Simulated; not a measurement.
# Mo2Co2F8, LDA: a self-consistent calculation at fixed positions

Program: an electronic-structure code (development build), plane waves with its own PAW datasets. The cell is a known structure type with other elements put in, at an estimated volume. It was generated, and needn't be a real material.

## Input

Lengths are in Å, energies in eV and positions fractional. Keys for the starting density, mixing and convergence are left out.

```yaml
crystal:
  lattice:
    - [4.88370955, 0.0, 0.0]
    - [0.0, 5.95942909, 0.0]
    - [-0.04684783, 0.0, 5.15190566]
  atoms:
    - { symbol: Mo, position: [0.0, 0.185, 0.25] }
    - { symbol: Mo, position: [0.0, 0.815, 0.75] }
    - { symbol: Co, position: [0.5, 0.67338, 0.25] }
    - { symbol: Co, position: [0.5, 0.32662, 0.75] }
    - { symbol: F, position: [0.2179, 0.8928, 0.0646] }
    - { symbol: F, position: [0.7821, 0.8928, 0.4354] }
    - { symbol: F, position: [0.7821, 0.1072, 0.9354] }
    - { symbol: F, position: [0.2179, 0.1072, 0.5646] }
    - { symbol: F, position: [0.2551, 0.3772, 0.1021] }
    - { symbol: F, position: [0.7449, 0.3772, 0.3979] }
    - { symbol: F, position: [0.7449, 0.6228, 0.8979] }
    - { symbol: F, position: [0.2551, 0.6228, 0.6021] }
kpoints:
  mp_grid: { grid: [4, 3, 4], shift: [0.5, 0.5, 0.5] }
magnetization:
  spin_polarized: false
scf:
  occupations: { method: fermi_dirac, width: 0.1067 }
  lower_state_search: "off"
hamiltonian:
  pseudopotentials: { kind: paw }
  xc: lda
basis:
  ecutwfc: 420
```

## Result

- Free energy: -26152.1770 eV per cell, -2179.3481 eV per atom (its zero depends on the PAW datasets)
- Energy extrapolated to zero smearing: -26151.7833 eV per cell
- Valence electrons: 118
- k-points at the start of the run: 16
- Spin: not polarised

Electrons near each atom are the smooth valence density's integral over a sphere (radii in Å: Mo 1.40, Co 1.39, F 0.96). The spheres may overlap, only waves up to 11 Å⁻¹ are summed, and the values aren't ionic charges.

| Atom | Electrons |
|---|---|
| Mo 1 | 13.34 |
| Mo 2 | 13.34 |
| Co 3 | 16.24 |
| Co 4 | 16.24 |
| F 5 | 6.72 |
| F 6 | 6.72 |
| F 7 | 6.72 |
| F 8 | 6.72 |
| F 9 | 6.74 |
| F 10 | 6.74 |
| F 11 | 6.74 |
| F 12 | 6.74 |

Long-wave Fourier components of the smooth valence density, as its integral over the cell times exp(-iG·r), in electrons:

| h k l | d, Å | Re | Im |
|---|---|---|---|
| 0 1 0 | 5.959 | -3.44 | 0.00 |
| 1 0 0 | 4.883 | -4.05 | 0.00 |
| 0 1 1 | 3.897 | 3.34 | 0.00 |
| 0 1 -1 | 3.897 | -3.34 | 0.00 |
| 1 1 0 | 3.777 | 24.5 | 0.00 |
| 1 -1 0 | 3.777 | 24.5 | 0.00 |
| 1 1 -1 | 3.057 | 35.6 | 0.00 |
| 1 -1 -1 | 3.057 | -35.6 | 0.00 |
| 1 1 1 | 3.036 | -35.4 | 0.00 |
| 1 -1 1 | 3.036 | 35.4 | 0.00 |
| 0 2 0 | 2.980 | -19.4 | 0.00 |
| 0 2 1 | 2.579 | -9.13 | 0.00 |
| 0 2 -1 | 2.579 | 9.13 | 0.00 |
| 0 0 2 | 2.576 | -17.1 | 0.00 |

This state isn't known to be the ground state.
